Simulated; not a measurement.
# S2O8Cd2, r2SCAN: a self-consistent calculation at fixed positions

Program: an electronic-structure code (development build), plane waves with its own PAW datasets. The cell is a known structure type with other elements put in, at an estimated volume, with no exact symmetry. It was generated, and needn't be a real material.

## Input

Lengths are in Å, energies in eV and positions fractional. Keys for the starting density, mixing and convergence are left out.

```yaml
crystal:
  lattice:
    - [2.82118474, 4.27692086, -0.01751908]
    - [2.77366112, -4.2458108, 0.02093824]
    - [-0.00444501, 0.0327315, -7.27659905]
  atoms:
    - { symbol: S, position: [0.374629, 0.660645, 0.746787] }
    - { symbol: S, position: [0.671353, 0.341893, 0.250838] }
    - { symbol: O, position: [0.274284, 0.757828, 0.942681] }
    - { symbol: O, position: [0.740581, 0.235209, 0.446926] }
    - { symbol: O, position: [0.73673, 0.233801, 0.05812] }
    - { symbol: O, position: [0.265022, 0.756394, 0.547253] }
    - { symbol: Cd, position: [0.005422, 0.999035, 0.000349] }
    - { symbol: Cd, position: [0.001043, 0.984643, 0.494738] }
    - { symbol: O, position: [0.720816, 0.777312, 0.746199] }
    - { symbol: O, position: [0.288209, 0.208715, 0.254032] }
    - { symbol: O, position: [0.787651, 0.739184, 0.251974] }
    - { symbol: O, position: [0.218165, 0.296867, 0.755906] }
kpoints:
  mp_grid: { grid: [4, 4, 3], shift: [0.0, 0.5, 0.5] }
magnetization:
  spin_polarized: false
scf:
  occupations: { method: fermi_dirac }
  lower_state_search: "off"
hamiltonian:
  pseudopotentials: { kind: paw }
  xc: r2scan
basis:
  ecutwfc: 500
```

## Result

- Free energy: -22887.8758 eV per cell, -1907.3230 eV per atom (its zero depends on the PAW datasets)
- Energy extrapolated to zero smearing: -22887.8758 eV per cell
- Valence electrons: 100
- k-points at the start of the run: 24
- Spin: not polarised

Electrons near each atom are the smooth valence density's integral over a sphere (radii in Å: S 1.32, O 0.95, Cd 1.40). The spheres may overlap, only waves up to 11 Å⁻¹ are summed, and the values aren't ionic charges.

| Atom | Electrons |
|---|---|
| S 1 | 7.08 |
| S 2 | 6.81 |
| O 3 | 5.69 |
| O 4 | 5.70 |
| O 5 | 5.75 |
| O 6 | 5.65 |
| Cd 7 | 18.64 |
| Cd 8 | 18.71 |
| O 9 | 5.74 |
| O 10 | 5.60 |
| O 11 | 5.58 |
| O 12 | 5.68 |

Long-wave Fourier components of the smooth valence density, as the integral over the cell of the density times exp(-iG·r), in electrons:

| h k l | d, Å | Re | Im |
|---|---|---|---|
| 0 0 1 | 7.276 | -0.45 | -0.90 |
| 1 0 0 | 4.701 | 26.5 | -0.11 |
| 0 1 0 | 4.653 | 30.6 | 2.10 |
| 1 -1 0 | 4.261 | 27.6 | -0.63 |
| 1 0 1 | 3.956 | 11.5 | -1.86 |
| 1 0 -1 | 3.942 | -12.0 | 0.73 |
| 0 1 -1 | 3.931 | 12.0 | 0.56 |
| 0 1 1 | 3.909 | -11.8 | -3.98 |
| 1 -1 1 | 3.692 | -13.4 | 1.48 |
| 1 -1 -1 | 3.663 | 13.6 | 0.88 |
| 0 0 2 | 3.638 | 19.7 | 1.60 |
| 1 0 2 | 2.883 | 28.4 | -0.30 |
| 0 1 -2 | 2.874 | 28.9 | 0.59 |
| 1 0 -2 | 2.872 | 26.0 | -1.87 |

This state isn't known to be the ground state.
